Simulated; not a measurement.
# Mn2Fe4O8, a composed functional: a self-consistent calculation at fixed positions

Program: an electronic-structure code (development build), plane waves with its own PAW datasets. The cell matches entry 1010131 of the Crystallography Open Database, at 0.987 times its volume per atom.

## Input

Lengths are in Å, energies in eV and positions fractional. Keys for the starting density, mixing and convergence are left out.

```yaml
crystal:
  lattice:
    - [0.0, 4.23919254, 4.23919254]
    - [4.23919254, 0.0, 4.23919254]
    - [4.23919254, 4.23919254, 0.0]
  atoms:
    - { symbol: Mn, position: [0.0, 0.0, 0.0] }
    - { symbol: Mn, position: [0.25, 0.25, 0.25] }
    - { symbol: Fe, position: [0.625, 0.625, 0.625] }
    - { symbol: Fe, position: [0.125, 0.625, 0.625] }
    - { symbol: Fe, position: [0.625, 0.625, 0.125] }
    - { symbol: Fe, position: [0.625, 0.125, 0.625] }
    - { symbol: O, position: [0.375, 0.375, 0.375] }
    - { symbol: O, position: [0.375, 0.875, 0.875] }
    - { symbol: O, position: [0.375, 0.375, 0.875] }
    - { symbol: O, position: [0.875, 0.375, 0.875] }
    - { symbol: O, position: [0.875, 0.375, 0.375] }
    - { symbol: O, position: [0.875, 0.875, 0.875] }
    - { symbol: O, position: [0.375, 0.875, 0.375] }
    - { symbol: O, position: [0.875, 0.875, 0.375] }
kpoints:
  mp_grid: { grid: [4, 4, 4], shift: [0.0, 0.0, 0.0] }
magnetization:
  spin_polarized: false
scf:
  occupations: { method: fermi_dirac, width: 0.0374 }
  lower_state_search: "off"
hamiltonian:
  pseudopotentials: { kind: paw }
  xc: { exchange: { pbe: 0.36, rpw86: 0.64 }, correlation: pbe }
basis:
  ecutwfc: 420
```

## Result

- Free energy: -30377.5392 eV per cell, -2169.8242 eV per atom (its zero depends on the PAW datasets)
- Energy extrapolated to zero smearing: -30377.4782 eV per cell
- Valence electrons: 142
- k-points at the start of the run: 8
- Spin: not polarised

Electrons near each atom are the smooth valence density's integral over a sphere (radii in Å: Mn 1.40, Fe 1.40, O 0.95). The spheres may overlap, only waves up to 11 Å⁻¹ are summed, and the values aren't ionic charges.

| Atom | Electrons |
|---|---|
| Mn 1 | 15.63 |
| Mn 2 | 15.63 |
| Fe 3 | 15.61 |
| Fe 4 | 15.61 |
| Fe 5 | 15.61 |
| Fe 6 | 15.61 |
| O 7 | 5.63 |
| O 8 | 5.63 |
| O 9 | 5.63 |
| O 10 | 5.63 |
| O 11 | 5.63 |
| O 12 | 5.63 |
| O 13 | 5.63 |
| O 14 | 5.63 |

Long-wave Fourier components of the smooth valence density, as its integral over the cell times exp(-iG·r), in electrons:

| h k l | d, Å | Re | Im |
|---|---|---|---|
| 0 0 1 | 4.895 | -6.82 | 6.82 |
| 0 1 0 | 4.895 | -6.82 | 6.82 |
| 1 0 0 | 4.895 | -6.82 | 6.82 |
| 1 1 1 | 4.895 | -6.82 | -6.82 |
| 0 1 -1 | 2.998 | 20.5 | 0.00 |
| 1 0 -1 | 2.998 | 20.5 | 0.00 |
| 1 1 2 | 2.998 | 20.5 | 0.00 |
| 1 2 1 | 2.998 | 20.5 | 0.00 |
| 1 -1 0 | 2.998 | 20.5 | 0.00 |
| 2 1 1 | 2.998 | 20.5 | 0.00 |
| 0 1 2 | 2.556 | 23.9 | 23.9 |
| 0 2 1 | 2.556 | 23.9 | 23.9 |
| 1 0 2 | 2.556 | 23.9 | 23.9 |
| 1 1 -1 | 2.556 | 23.9 | -23.9 |

This state isn't known to be the ground state.
